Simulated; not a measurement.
# Al3NiP4, a composed functional: a self-consistent calculation at fixed positions

Program: an electronic-structure code (development build), plane waves with its own PAW datasets. The cell is a crystal's, with a point defect. It was generated, and needn't be a real material.

## Input

Lengths are in Å, energies in eV and positions fractional. Keys for the starting density, mixing and convergence are left out.

```yaml
crystal:
  lattice:
    - [-2.734017, 0.020119, 2.683456]
    - [2.823904, -5.465809, 2.733105]
    - [2.665534, 5.347677, 2.655211]
  atoms:
    - { symbol: Al, position: [0.053569, 0.018096, 0.983502] }
    - { symbol: Al, position: [0.084034, 0.505198, 0.536174] }
    - { symbol: Al, position: [0.41666, 0.982369, 0.492795] }
    - { symbol: Ni, position: [0.535757, 0.50619, 0.027889] }
    - { symbol: P, position: [0.025752, 0.055006, 0.367065] }
    - { symbol: P, position: [0.008951, 0.620456, 0.879473] }
    - { symbol: P, position: [0.450801, 0.123493, 0.858531] }
    - { symbol: P, position: [0.488643, 0.609327, 0.384181] }
kpoints:
  mp_grid: { grid: [5, 3, 3], shift: [0.5, 0.0, 0.0] }
magnetization:
  spin_polarized: false
scf:
  occupations: { method: fermi_dirac }
  lower_state_search: "off"
hamiltonian:
  pseudopotentials: { kind: paw }
  xc:
    exchange: { pbe: { weight: 1.0, kappa: 0.962, mu: 0.2203 } }
    correlation: lda
total_charge: 1
basis:
  ecutwfc: 420
```

## Result

- Free energy: -10621.4033 eV per cell, -1327.6754 eV per atom (its zero depends on the PAW datasets)
- Energy extrapolated to zero smearing: -10621.3205 eV per cell
- Valence electrons: 46
- k-points at the start of the run: 23
- Spin: not polarised

Electrons near each atom are the smooth valence density's integral over a sphere (radii in Å: Al 1.40, Ni 1.38, P 1.39). The spheres may overlap, only waves up to 11 Å⁻¹ are summed, and the values aren't ionic charges.

| Atom | Electrons |
|---|---|
| Al 1 | 2.43 |
| Al 2 | 2.43 |
| Al 3 | 2.85 |
| Ni 4 | 17.51 |
| P 5 | 4.82 |
| P 6 | 4.55 |
| P 7 | 4.81 |
| P 8 | 4.76 |

Long-wave Fourier components of the smooth valence density, as its integral over the cell times exp(-iG·r), in electrons:

| h k l | d, Å | Re | Im |
|---|---|---|---|
| 0 1 0 | 6.358 | -14.0 | 1.80 |
| 0 0 1 | 6.176 | 14.1 | -2.16 |
| 0 1 -1 | 5.405 | -15.9 | -2.59 |
| 0 1 1 | 3.844 | -13.3 | 1.82 |
| 1 0 0 | 3.830 | -13.5 | 0.17 |
| 1 -1 0 | 3.312 | 14.4 | -4.26 |
| 0 2 -1 | 3.302 | 11.2 | 2.03 |
| 1 0 -1 | 3.268 | -13.3 | 1.12 |
| 1 1 0 | 3.251 | 13.3 | -3.87 |
| 1 0 1 | 3.242 | -11.6 | 5.71 |
| 0 1 -2 | 3.225 | -12.8 | -4.53 |
| 0 2 0 | 3.179 | 18.0 | -8.78 |
| 1 -1 1 | 3.140 | 13.8 | -12.7 |
| 1 1 -1 | 3.110 | 13.8 | 6.46 |

This state isn't known to be the ground state.
